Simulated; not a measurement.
# CrO3Y, PBE: a self-consistent calculation at fixed positions

Program: an electronic-structure code (development build), plane waves with its own PAW datasets. The cell is a known structure type with other elements put in, at an estimated volume. It was generated, and needn't be a real material.

## Input

Lengths are in Å, energies in eV and positions fractional. Keys for the starting density, mixing and convergence are left out.

```yaml
crystal:
  lattice:
    - [3.89403913, 0.0, 0.0]
    - [0.0, 3.89403913, 0.0]
    - [0.0, 0.0, 3.89403913]
  atoms:
    - { symbol: Cr, position: [0.0, 0.0, 0.0], spin: 3.0 }
    - { symbol: O, position: [0.5, 0.0, 0.0] }
    - { symbol: O, position: [0.0, 0.5, 0.0] }
    - { symbol: O, position: [0.0, 0.0, 0.5] }
    - { symbol: "Y", position: [0.5, 0.5, 0.5] }
kpoints:
  mp_grid: { grid: [5, 5, 5], shift: [0.5, 0.5, 0.5] }
magnetization:
  spin_polarized: true
scf:
  occupations: { method: gaussian, width: 0.0535 }
hamiltonian:
  pseudopotentials: { kind: paw }
  xc: pbe
basis:
  ecutwfc: 420
```

## Result

- Free energy: -8933.7429 eV per cell, -1786.7486 eV per atom (its zero depends on the PAW datasets)
- Energy extrapolated to zero smearing: -8933.7429 eV per cell
- Valence electrons: 43
- k-points at the start of the run: 10
- Spin: collinear
- Total spin moment of the cell: about 3.0 μB

Electrons near each atom are the smooth valence density's integral over a sphere (radii in Å: Cr 1.40, O 0.95, Y 1.40). The spheres may overlap, only waves up to 11 Å⁻¹ are summed, and the values aren't ionic charges. The spin moments are the program's own, from other spheres that don't overlap.

| Atom | Electrons | Spin moment, μB |
|---|---|---|
| Cr 1 | 14.47 | 2.27 |
| O 2 | 5.70 | 0.04 |
| O 3 | 5.70 | 0.04 |
| O 4 | 5.70 | 0.04 |
| Y 5 | 8.55 | 0.05 |

Long-wave Fourier components of the smooth valence density, as the integral over the cell of the density times exp(-iG·r), in electrons:

| h k l | d, Å | Re | Im |
|---|---|---|---|
| 0 0 1 | 3.894 | 9.22 | 0.00 |
| 0 1 0 | 3.894 | 9.22 | 0.00 |
| 1 0 0 | 3.894 | 9.22 | 0.00 |
| 0 1 1 | 2.753 | 9.19 | 0.00 |
| 0 1 -1 | 2.753 | 9.19 | 0.00 |
| 1 0 1 | 2.753 | 9.19 | 0.00 |
| 1 0 -1 | 2.753 | 9.19 | 0.00 |
| 1 1 0 | 2.753 | 9.19 | 0.00 |
| 1 -1 0 | 2.753 | 9.19 | 0.00 |
| 1 1 1 | 2.248 | -6.58 | 0.00 |
| 1 1 -1 | 2.248 | -6.58 | 0.00 |
| 1 -1 1 | 2.248 | -6.58 | 0.00 |
| 1 -1 -1 | 2.248 | -6.58 | 0.00 |
| 0 0 2 | 1.947 | 17.8 | 0.00 |

This state isn't known to be the ground state.
